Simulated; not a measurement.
# Cr2O6, PBE with spin-orbit coupling: a self-consistent calculation at fixed positions

Program: an electronic-structure code (development build), plane waves with its own PAW datasets. The cell is a known structure type with other elements put in, at an estimated volume. It was generated, and needn't be a real material.

## Input

Lengths are in Å, energies in eV and positions fractional. Keys for the starting density, mixing and convergence are left out.

```yaml
crystal:
  lattice:
    - [4.502233, 0.0, 0.0]
    - [-2.251116, 1.299683, 3.889598]
    - [2.251116, -3.899048, 0.0]
  atoms:
    - { symbol: Cr, position: [0.0, 0.0, 0.0], spin: 3, spin_axis: [0.5, -0.86603, 0.0] }
    - { symbol: Cr, position: [0.5, 0.5, 0.5], spin: 3, spin_axis: [0.5, -0.86603, 0.0] }
    - { symbol: O, position: [0.1424, 0.2499, 0.3575] }
    - { symbol: O, position: [0.3575, 0.2499, 0.75] }
    - { symbol: O, position: [0.75, 0.2499, 0.1424] }
    - { symbol: O, position: [0.8576, 0.7501, 0.6425] }
    - { symbol: O, position: [0.6425, 0.7501, 0.25] }
    - { symbol: O, position: [0.25, 0.7501, 0.8576] }
kpoints:
  mp_grid: { grid: [5, 5, 5], shift: [0.0, 0.0, 0.0] }
magnetization:
  noncollinear: true
  spin_orbit: true
scf:
  occupations: { method: fermi_dirac }
hamiltonian:
  pseudopotentials: { kind: paw_fr }
  xc: pbe
basis:
  ecutwfc: 420
```

## Result

- Free energy: -10153.0059 eV per cell, -1269.1257 eV per atom (its zero depends on the PAW datasets)
- Energy extrapolated to zero smearing: -10152.9724 eV per cell
- Valence electrons: 64
- k-points at the start of the run: 63
- Spin: spinor wavefunctions, with every site's spin moment under 0.01 μB

Electrons near each atom are the smooth valence density's integral over a sphere (radii in Å: Cr 1.40, O 0.95). The spheres may overlap, only waves up to 11 Å⁻¹ are summed, and the values aren't ionic charges.

| Atom | Electrons |
|---|---|
| Cr 1 | 17.94 |
| Cr 2 | 17.93 |
| O 3 | 5.83 |
| O 4 | 5.83 |
| O 5 | 5.83 |
| O 6 | 5.83 |
| O 7 | 5.83 |
| O 8 | 5.83 |

Long-wave Fourier components of the smooth valence density, as its integral over the cell times exp(-iG·r), in electrons:

| h k l | d, Å | Re | Im |
|---|---|---|---|
| 0 1 -1 | 3.242 | 24.4 | 0.00 |
| 1 -1 0 | 3.242 | 24.4 | 0.00 |
| 1 0 1 | 3.242 | 24.4 | 0.00 |
| 1 1 0 | 2.336 | 11.1 | 0.00 |
| 1 -2 1 | 2.336 | 11.1 | 0.00 |
| 0 1 1 | 2.336 | 11.1 | 0.00 |
| 1 0 -1 | 2.251 | 5.32 | 0.00 |
| 2 -1 1 | 2.251 | 5.32 | 0.00 |
| 1 -1 2 | 2.251 | 5.32 | 0.00 |
| 1 1 -1 | 1.948 | 13.0 | 0.00 |
| 2 0 1 | 1.948 | -13.0 | 0.00 |
| 1 -1 -1 | 1.948 | -13.0 | 0.00 |
| 2 -2 1 | 1.948 | 13.0 | 0.00 |
| 1 -2 2 | 1.948 | -13.0 | 0.00 |

This state isn't known to be the ground state.
